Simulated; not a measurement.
# Zr2Si2Se2, r2SCAN: a self-consistent calculation at fixed positions

Program: an electronic-structure code (development build), plane waves with its own PAW datasets. The cell is a known structure type with other elements put in, at an estimated volume. It was generated, and needn't be a real material.

## Input

Lengths are in Å, energies in eV and positions fractional. Keys for the starting density, mixing and convergence are left out.

```yaml
crystal:
  lattice:
    - [3.630757, 0.0, 0.0]
    - [0.0, 3.630757, 0.0]
    - [0.0, 0.0, 8.321735]
  atoms:
    - { symbol: Zr, position: [0.0, 0.5, 0.259] }
    - { symbol: Zr, position: [0.5, 0.0, 0.741] }
    - { symbol: Si, position: [0.0, 0.0, 0.0] }
    - { symbol: Si, position: [0.5, 0.5, 0.0] }
    - { symbol: Se, position: [0.0, 0.5, 0.615] }
    - { symbol: Se, position: [0.5, 0.0, 0.385] }
kpoints:
  mp_grid: { grid: [5, 5, 2], shift: [0.5, 0.5, 0.0] }
magnetization:
  spin_polarized: false
scf:
  occupations: { method: fermi_dirac }
  lower_state_search: "off"
hamiltonian:
  pseudopotentials: { kind: paw }
  xc: r2scan
basis:
  ecutwfc: 500
```

## Result

- Free energy: -20631.6008 eV per cell, -3438.6001 eV per atom (its zero depends on the PAW datasets)
- Energy extrapolated to zero smearing: -20631.5736 eV per cell
- Valence electrons: 64
- k-points at the start of the run: 12
- Spin: not polarised

Electrons near each atom are the smooth valence density's integral over a sphere (radii in Å: Zr 1.40, Si 1.40, Se 1.40). The spheres may overlap, only waves up to 11 Å⁻¹ are summed, and the values aren't ionic charges.

| Atom | Electrons |
|---|---|
| Zr 1 | 10.04 |
| Zr 2 | 10.04 |
| Si 3 | 3.53 |
| Si 4 | 3.53 |
| Se 5 | 15.27 |
| Se 6 | 15.27 |

Long-wave Fourier components of the smooth valence density, as its integral over the cell times exp(-iG·r), in electrons:

| h k l | d, Å | Re | Im |
|---|---|---|---|
| 0 0 1 | 8.322 | -17.0 | 0.00 |
| 0 0 2 | 4.161 | -8.51 | 0.00 |
| 0 1 1 | 3.328 | 0.00 | -2.22 |
| 0 1 -1 | 3.328 | 0.00 | 2.22 |
| 1 0 1 | 3.328 | 0.00 | 2.22 |
| 1 0 -1 | 3.328 | 0.00 | -2.22 |
| 0 0 3 | 2.774 | 14.9 | 0.00 |
| 0 1 2 | 2.736 | 0.00 | 19.3 |
| 0 1 -2 | 2.736 | 0.00 | -19.3 |
| 1 0 2 | 2.736 | 0.00 | -19.3 |
| 1 0 -2 | 2.736 | 0.00 | 19.3 |
| 1 1 0 | 2.567 | -27.9 | 0.00 |
| 1 -1 0 | 2.567 | -27.9 | 0.00 |
| 1 1 1 | 2.453 | 15.6 | 0.00 |

This state isn't known to be the ground state.
